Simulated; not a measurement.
# Ba2Ni2P2F2, PBE: a self-consistent calculation at fixed positions

Program: an electronic-structure code (development build), plane waves with its own PAW datasets. The cell is a known structure type with other elements put in, at an estimated volume. It was generated, and needn't be a real material.

## Input

Lengths are in Å, energies in eV and positions fractional. Keys for the starting density, mixing and convergence are left out.

```yaml
crystal:
  lattice:
    - [4.16736378, 0.0, 0.0]
    - [0.0, 4.16736378, 0.0]
    - [0.0, 0.0, 9.47692377]
  atoms:
    - { symbol: Ba, position: [0.25, 0.25, 0.33343] }
    - { symbol: Ba, position: [0.75, 0.75, 0.66657] }
    - { symbol: Ni, position: [0.25, 0.75, 0.0] }
    - { symbol: Ni, position: [0.75, 0.25, 0.0] }
    - { symbol: P, position: [0.75, 0.75, 0.1444] }
    - { symbol: P, position: [0.25, 0.25, 0.8556] }
    - { symbol: F, position: [0.25, 0.75, 0.5] }
    - { symbol: F, position: [0.75, 0.25, 0.5] }
kpoints:
  mp_grid: { grid: [4, 4, 2], shift: [0.5, 0.5, 0.5] }
magnetization:
  spin_polarized: true
  magnetic_field: 7.27
scf:
  occupations: { method: fermi_dirac }
hamiltonian:
  pseudopotentials: { kind: paw }
  xc: pbe
total_charge: 2
basis:
  ecutwfc: 420
```

## Result

- Free energy: -26731.8454 eV per cell, -3341.4807 eV per atom (its zero depends on the PAW datasets)
- Energy extrapolated to zero smearing: -26731.7827 eV per cell
- Valence electrons: 78
- k-points at the start of the run: 3
- Spin: collinear, with every site's spin moment under 0.01 μB

Electrons near each atom are the smooth valence density's integral over a sphere (radii in Å: Ba 1.40, Ni 1.38, P 1.39, F 0.96). The spheres may overlap, only waves up to 11 Å⁻¹ are summed, and the values aren't ionic charges.

| Atom | Electrons |
|---|---|
| Ba 1 | 7.30 |
| Ba 2 | 7.30 |
| Ni 3 | 17.24 |
| Ni 4 | 17.24 |
| P 5 | 4.18 |
| P 6 | 4.18 |
| F 7 | 6.67 |
| F 8 | 6.67 |

Long-wave Fourier components of the smooth valence density, as its integral over the cell times exp(-iG·r), in electrons:

| h k l | d, Å | Re | Im |
|---|---|---|---|
| 0 0 1 | 9.477 | 17.7 | 0.00 |
| 0 0 2 | 4.739 | 37.0 | 0.00 |
| 0 1 1 | 3.815 | -4.58 | 0.00 |
| 0 1 -1 | 3.815 | 4.58 | 0.00 |
| 1 0 1 | 3.815 | -4.58 | 0.00 |
| 1 0 -1 | 3.815 | 4.58 | 0.00 |
| 0 0 3 | 3.159 | 20.3 | 0.00 |
| 0 1 2 | 3.129 | 10.0 | 0.00 |
| 0 1 -2 | 3.129 | -10.0 | 0.00 |
| 1 0 2 | 3.129 | 10.0 | 0.00 |
| 1 0 -2 | 3.129 | -10.0 | 0.00 |
| 1 1 0 | 2.947 | 27.8 | 0.00 |
| 1 -1 0 | 2.947 | -27.8 | 0.00 |
| 1 1 1 | 2.814 | 16.7 | 0.00 |

This state isn't known to be the ground state.
